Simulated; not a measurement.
# P2Sr2Ag2, r2SCANh: a self-consistent calculation at fixed positions

Program: an electronic-structure code (development build), plane waves with its own PAW datasets. The cell is strained, with displaced atoms. It was generated, and needn't be a real material.

## Input

Lengths are in Å, energies in eV and positions fractional. Keys for the starting density, mixing and convergence are left out.

```yaml
crystal:
  lattice:
    - [4.471531, -0.014824, -0.031562]
    - [-2.248604, 3.894883, 0.03096]
    - [-0.058916, 0.032716, 8.31024]
  atoms:
    - { symbol: P, position: [0.342564, 0.672762, 0.247649] }
    - { symbol: P, position: [0.67252, 0.333998, 0.755249] }
    - { symbol: Sr, position: [0.988776, 0.997384, 0.999208] }
    - { symbol: Sr, position: [0.003835, 0.990814, 0.502766] }
    - { symbol: Ag, position: [0.344568, 0.671269, 0.753926] }
    - { symbol: Ag, position: [0.660239, 0.326402, 0.247338] }
kpoints:
  mp_grid: { grid: [3, 3, 1], shift: [0, 0, 0] }
magnetization:
  spin_polarized: false
scf:
  occupations: { method: fermi_dirac }
hamiltonian:
  pseudopotentials: { kind: paw }
  xc: r2scanh
basis:
  ecutwfc: 500
```

## Result

The hybrid ran on the mesh above. Its free energy and density were then corrected to a 5×5×2 mesh, by adding the change that an r2SCAN run showed between the two meshes.

- Free energy: -23840.9672 eV per cell, -3973.4945 eV per atom (its zero depends on the PAW datasets)
- Valence electrons: 68
- k-points at the start of the run: 5
- Spin: not polarised

Electrons near each atom are the smooth valence density's integral over a sphere (radii in Å: P 1.39, Sr 1.40, Ag 1.40). The spheres may overlap, only waves up to 11 Å⁻¹ are summed, and the values aren't ionic charges.

| Atom | Electrons |
|---|---|
| P 1 | 4.48 |
| P 2 | 4.49 |
| Sr 3 | 8.00 |
| Sr 4 | 7.98 |
| Ag 5 | 18.18 |
| Ag 6 | 18.18 |

Long-wave Fourier components of the smooth valence density, as the integral over the cell of the density times exp(-iG·r), in electrons:

| h k l | d, Å | Re | Im |
|---|---|---|---|
| 0 0 1 | 8.309 | 0.97 | 0.18 |
| 0 0 2 | 4.155 | -23.9 | 0.20 |
| 0 1 0 | 3.887 | -4.69 | 0.40 |
| 1 -1 0 | 3.887 | -5.26 | 0.23 |
| 1 0 0 | 3.865 | -7.16 | 0.67 |
| 1 -1 -1 | 3.543 | 19.9 | 0.25 |
| 0 1 1 | 3.532 | -20.7 | -0.32 |
| 1 0 -1 | 3.516 | -19.5 | 0.50 |
| 0 1 -1 | 3.511 | 20.1 | -0.02 |
| 1 -1 1 | 3.499 | -20.5 | 1.36 |
| 1 0 1 | 3.493 | 18.7 | 0.44 |
| 1 -1 -2 | 2.862 | 22.9 | -0.20 |
| 0 1 2 | 2.850 | 20.8 | 0.14 |
| 1 0 -2 | 2.842 | 22.8 | 0.16 |

This state isn't known to be the ground state.
